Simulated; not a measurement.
# Tl3Y3Mg3, PBE: a self-consistent calculation at fixed positions

Program: an electronic-structure code (development build), plane waves with its own PAW datasets. The cell matches entry 7222790 of the Crystallography Open Database, at 1.041 times its volume per atom.

## Input

Lengths are in Å, energies in eV and positions fractional. Keys for the starting density, mixing and convergence are left out.

```yaml
crystal:
  lattice:
    - [3.803212, 6.587356, 0.0]
    - [-3.803212, 6.587356, 0.0]
    - [0.0, 0.0, 4.660645]
  atoms:
    - { symbol: Tl, position: [0.3333, 0.3334, 0.5] }
    - { symbol: Tl, position: [0.6667, 0.6666, 0.5] }
    - { symbol: "Y", position: [0.5712, 0.4288, 0.0] }
    - { symbol: "Y", position: [0.4288, 0.0, 0.0] }
    - { symbol: "Y", position: [0.0, 0.5712, 0.0] }
    - { symbol: Tl, position: [0.0, 0.0, 0.0] }
    - { symbol: Mg, position: [0.2442, 0.7558, 0.5] }
    - { symbol: Mg, position: [0.7558, 0.0, 0.5] }
    - { symbol: Mg, position: [0.0, 0.2442, 0.5] }
kpoints:
  mp_grid: { grid: [3, 3, 4], shift: [0.0, 0.0, 0.0] }
magnetization:
  spin_polarized: false
scf:
  occupations: { method: fermi_dirac }
  lower_state_search: "off"
hamiltonian:
  pseudopotentials: { kind: paw }
  xc: pbe
basis:
  ecutwfc: 420
```

## Result

- Free energy: -51653.0529 eV per cell, -5739.2281 eV per atom (its zero depends on the PAW datasets)
- Energy extrapolated to zero smearing: -51653.0033 eV per cell
- Valence electrons: 102
- k-points at the start of the run: 12
- Spin: not polarised

Electrons near each atom are the smooth valence density's integral over a sphere (radii in Å: Tl 1.40, Y 1.40, Mg 1.40). The spheres may overlap, only waves up to 11 Å⁻¹ are summed, and the values aren't ionic charges.

| Atom | Electrons |
|---|---|
| Tl 1 | 11.50 |
| Tl 2 | 11.50 |
| Y 3 | 8.77 |
| Y 4 | 8.77 |
| Y 5 | 8.77 |
| Tl 6 | 11.46 |
| Mg 7 | 8.93 |
| Mg 8 | 8.93 |
| Mg 9 | 8.93 |

Long-wave Fourier components of the smooth valence density, as its integral over the cell times exp(-iG·r), in electrons:

| h k l | d, Å | Re | Im |
|---|---|---|---|
| 0 1 0 | 6.587 | 2.37 | 0.00 |
| 1 1 0 | 6.587 | 2.38 | 0.00 |
| 1 0 0 | 6.587 | 2.38 | 0.00 |
| 0 0 1 | 4.661 | -12.0 | 0.00 |
| 0 1 1 | 3.805 | 3.61 | 0.00 |
| 0 1 -1 | 3.805 | 3.61 | 0.00 |
| 1 0 1 | 3.805 | 3.60 | 0.00 |
| 1 0 -1 | 3.805 | 3.60 | 0.00 |
| 1 1 1 | 3.805 | 3.60 | 0.00 |
| 1 1 -1 | 3.805 | 3.60 | 0.00 |
| 1 -1 0 | 3.803 | 11.0 | 4.23 |
| 1 2 0 | 3.803 | 11.0 | 4.23 |
| 2 1 0 | 3.803 | 11.0 | -4.23 |
| 0 2 0 | 3.294 | 5.51 | 0.00 |

This state isn't known to be the ground state.
